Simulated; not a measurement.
# Li, PBEsol: a self-consistent calculation at fixed positions

Program: an electronic-structure code (development build), plane waves with its own PAW datasets. The system is an isolated atom, molecule or cluster in a periodic box.

## Input

Lengths are in Å, energies in eV and positions fractional. Keys for the starting density, mixing and convergence are left out.

```yaml
crystal:
  lattice:
    - [11.793455, 0.0, 0.0]
    - [0.0, 11.900062, 0.0]
    - [0.0, 0.0, 8.801113]
  atoms:
    - { symbol: Li, position: [0.005404, 0.228505, 0.962977] }
kpoints:
  mp_grid: { grid: [1, 1, 1], shift: [0.0, 0.0, 0.0] }
magnetization:
  spin_polarized: false
scf:
  occupations: { method: fermi_dirac }
  lower_state_search: "off"
hamiltonian:
  pseudopotentials: { kind: paw }
  xc: pbesol
basis:
  ecutwfc: 420
```

## Result

- Free energy: -201.2004 eV per cell, -201.2004 eV per atom (its zero depends on the PAW datasets)
- Energy extrapolated to zero smearing: -201.1311 eV per cell
- Valence electrons: 3
- k-points at the start of the run: 1
- Spin: not polarised

Electrons near each atom are the smooth valence density's integral over a sphere (radii in Å: Li 1.40). The spheres may overlap, only waves up to 11 Å⁻¹ are summed, and the values aren't ionic charges.

| Atom | Electrons |
|---|---|
| Li 1 | 2.19 |

Long-wave Fourier components of the smooth valence density, as its integral over the cell times exp(-iG·r), in electrons:

| h k l | d, Å | Re | Im |
|---|---|---|---|
| 0 1 0 | 11.900 | 0.37 | -2.74 |
| 1 0 0 | 11.793 | 2.76 | -0.09 |
| 0 0 1 | 8.801 | 2.52 | 0.60 |
| 1 1 0 | 8.377 | 0.26 | -2.57 |
| 1 -1 0 | 8.377 | 0.43 | 2.55 |
| 0 1 1 | 7.076 | 0.88 | -2.28 |
| 0 1 -1 | 7.076 | -0.24 | -2.44 |
| 1 0 1 | 7.053 | 2.40 | 0.48 |
| 1 0 -1 | 7.053 | 2.36 | -0.64 |
| 1 1 1 | 6.068 | 0.76 | -2.20 |
| 1 1 -1 | 6.068 | -0.31 | -2.31 |
| 1 -1 1 | 6.068 | -0.15 | 2.32 |
| 1 -1 -1 | 6.068 | 0.91 | 2.14 |
| 0 2 0 | 5.950 | -2.24 | -0.62 |

This state isn't known to be the ground state.
